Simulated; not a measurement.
# Ni2Al2O6, PBE: a self-consistent calculation at fixed positions

Program: an electronic-structure code (development build), plane waves with its own PAW datasets. The cell is a known structure type with other elements put in, then strained and with its atoms displaced. It was generated, and needn't be a real material.

## Input

Lengths are in Å, energies in eV and positions fractional. Keys for the starting density, mixing and convergence are left out.

```yaml
crystal:
  lattice:
    - [1.638129, 2.85238, 0.0105]
    - [-1.669885, 2.870714, -0.011087]
    - [0.061709, -0.000969, 9.358335]
  atoms:
    - { symbol: Ni, position: [0.972488, 0.05172, 0.00812] }
    - { symbol: Ni, position: [0.013174, 0.985616, 0.498369] }
    - { symbol: Al, position: [0.30383, 0.388414, 0.246978] }
    - { symbol: Al, position: [0.606108, 0.671514, 0.7477] }
    - { symbol: O, position: [0.005628, 0.031499, 0.256076] }
    - { symbol: O, position: [0.009049, 0.962286, 0.745684] }
    - { symbol: O, position: [0.322888, 0.311115, 0.077022] }
    - { symbol: O, position: [0.689628, 0.667075, 0.576247] }
    - { symbol: O, position: [0.315888, 0.321089, 0.417997] }
    - { symbol: O, position: [0.677073, 0.645179, 0.923908] }
kpoints:
  mp_grid: { grid: [6, 6, 2], shift: [0.5, 0.5, 0.0] }
magnetization:
  spin_polarized: false
scf:
  occupations: { method: fermi_dirac }
  lower_state_search: "off"
hamiltonian:
  pseudopotentials: { kind: paw }
  xc: pbe
basis:
  ecutwfc: 420
```

## Result

- Free energy: -16156.6544 eV per cell, -1615.6654 eV per atom (its zero depends on the PAW datasets)
- Energy extrapolated to zero smearing: -16156.5301 eV per cell
- Valence electrons: 78
- k-points at the start of the run: 36
- Spin: not polarised

Electrons near each atom are the smooth valence density's integral over a sphere (radii in Å: Ni 1.38, Al 1.40, O 0.95). The spheres may overlap, only waves up to 11 Å⁻¹ are summed, and the values aren't ionic charges.

| Atom | Electrons |
|---|---|
| Ni 1 | 18.10 |
| Ni 2 | 17.90 |
| Al 3 | 5.36 |
| Al 4 | 5.26 |
| O 5 | 5.81 |
| O 6 | 5.82 |
| O 7 | 5.85 |
| O 8 | 5.81 |
| O 9 | 5.81 |
| O 10 | 5.78 |

Long-wave Fourier components of the smooth valence density, as its integral over the cell times exp(-iG·r), in electrons:

| h k l | d, Å | Re | Im |
|---|---|---|---|
| 0 0 1 | 9.358 | -0.30 | -1.26 |
| 0 0 2 | 4.679 | 29.7 | -1.06 |
| 0 0 3 | 3.119 | 1.17 | -2.59 |
| 0 1 0 | 2.878 | 25.4 | -3.48 |
| 1 1 0 | 2.861 | 24.2 | -2.91 |
| 1 0 0 | 2.850 | 27.2 | 0.62 |
| 0 1 -1 | 2.759 | 8.53 | -4.49 |
| 0 1 1 | 2.742 | -10.8 | -6.94 |
| 1 1 -1 | 2.736 | -5.09 | -2.41 |
| 1 1 1 | 2.736 | 5.41 | -2.46 |
| 1 0 1 | 2.735 | -8.48 | 2.39 |
| 1 0 -1 | 2.718 | 6.71 | 3.91 |
| 0 1 -2 | 2.464 | 12.0 | -1.63 |
| 1 0 2 | 2.446 | 13.2 | 0.78 |

This state isn't known to be the ground state.
